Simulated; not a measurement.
# N4C6Li2H2, a composed functional: a self-consistent calculation at fixed positions

Program: an electronic-structure code (development build), plane waves with its own PAW datasets. The cell is a known structure type with other elements put in, at an estimated volume. It was generated, and needn't be a real material.

## Input

Lengths are in Å, energies in eV and positions fractional. Keys for the starting density, mixing and convergence are left out.

```yaml
crystal:
  lattice:
    - [5.851726, 0.0, 0.0]
    - [0.0, 5.851726, 0.0]
    - [0.0, 0.0, 3.217437]
  atoms:
    - { symbol: "N", position: [0.18142, 0.68142, 0.5] }
    - { symbol: "N", position: [0.31858, 0.18142, 0.5] }
    - { symbol: "N", position: [0.81858, 0.31858, 0.5] }
    - { symbol: "N", position: [0.68142, 0.81858, 0.5] }
    - { symbol: C, position: [0.63735, 0.13735, 0.0] }
    - { symbol: C, position: [0.86265, 0.63735, 0.0] }
    - { symbol: C, position: [0.36265, 0.86265, 0.0] }
    - { symbol: C, position: [0.13735, 0.36265, 0.0] }
    - { symbol: C, position: [0.0, 0.5, 0.0] }
    - { symbol: C, position: [0.5, 0.0, 0.0] }
    - { symbol: Li, position: [0.0, 0.0, 0.0] }
    - { symbol: Li, position: [0.5, 0.5, 0.0] }
    - { symbol: H, position: [0.0, 0.0, 0.5] }
    - { symbol: H, position: [0.5, 0.5, 0.5] }
kpoints:
  mp_grid: { grid: [3, 3, 6], shift: [0.5, 0.5, 0.0] }
magnetization:
  spin_polarized: false
scf:
  occupations: { method: methfessel_paxton, width: 0.0178 }
  lower_state_search: "off"
hamiltonian:
  pseudopotentials: { kind: paw }
  xc: { exchange: { slater: 0.3, pbe: 0.7 }, correlation: lyp }
basis:
  ecutwfc: 420
```

## Result

- Free energy: -3399.4112 eV per cell, -242.8151 eV per atom (its zero depends on the PAW datasets)
- Energy extrapolated to zero smearing: -3399.4111 eV per cell
- Valence electrons: 52
- k-points at the start of the run: 12
- Spin: not polarised

Electrons near each atom are the smooth valence density's integral over a sphere (radii in Å: N 1.02, C 1.06, Li 1.40, H 0.66). The spheres may overlap, only waves up to 11 Å⁻¹ are summed, and the values aren't ionic charges.

| Atom | Electrons |
|---|---|
| N 1 | 4.26 |
| N 2 | 4.26 |
| N 3 | 4.26 |
| N 4 | 4.26 |
| C 5 | 4.34 |
| C 6 | 4.34 |
| C 7 | 4.34 |
| C 8 | 4.34 |
| C 9 | 5.53 |
| C 10 | 5.53 |
| Li 11 | 3.27 |
| Li 12 | 3.27 |
| H 13 | 0.53 |
| H 14 | 0.53 |

Long-wave Fourier components of the smooth valence density, as its integral over the cell times exp(-iG·r), in electrons:

| h k l | d, Å | Re | Im |
|---|---|---|---|
| 1 1 0 | 4.138 | -7.69 | 0.00 |
| 1 -1 0 | 4.138 | -7.69 | 0.00 |
| 0 0 1 | 3.217 | 3.66 | 0.00 |
| 0 2 0 | 2.926 | -0.13 | 0.00 |
| 2 0 0 | 2.926 | -0.13 | 0.00 |
| 1 2 0 | 2.617 | -1.96 | 0.00 |
| 1 -2 0 | 2.617 | 1.96 | 0.00 |
| 2 1 0 | 2.617 | 1.96 | 0.00 |
| 2 -1 0 | 2.617 | -1.96 | 0.00 |
| 1 1 1 | 2.540 | -2.96 | 0.00 |
| 1 1 -1 | 2.540 | -2.96 | 0.00 |
| 1 -1 1 | 2.540 | -2.96 | 0.00 |
| 1 -1 -1 | 2.540 | -2.96 | 0.00 |
| 0 2 1 | 2.165 | 10.2 | 0.00 |

This state isn't known to be the ground state.
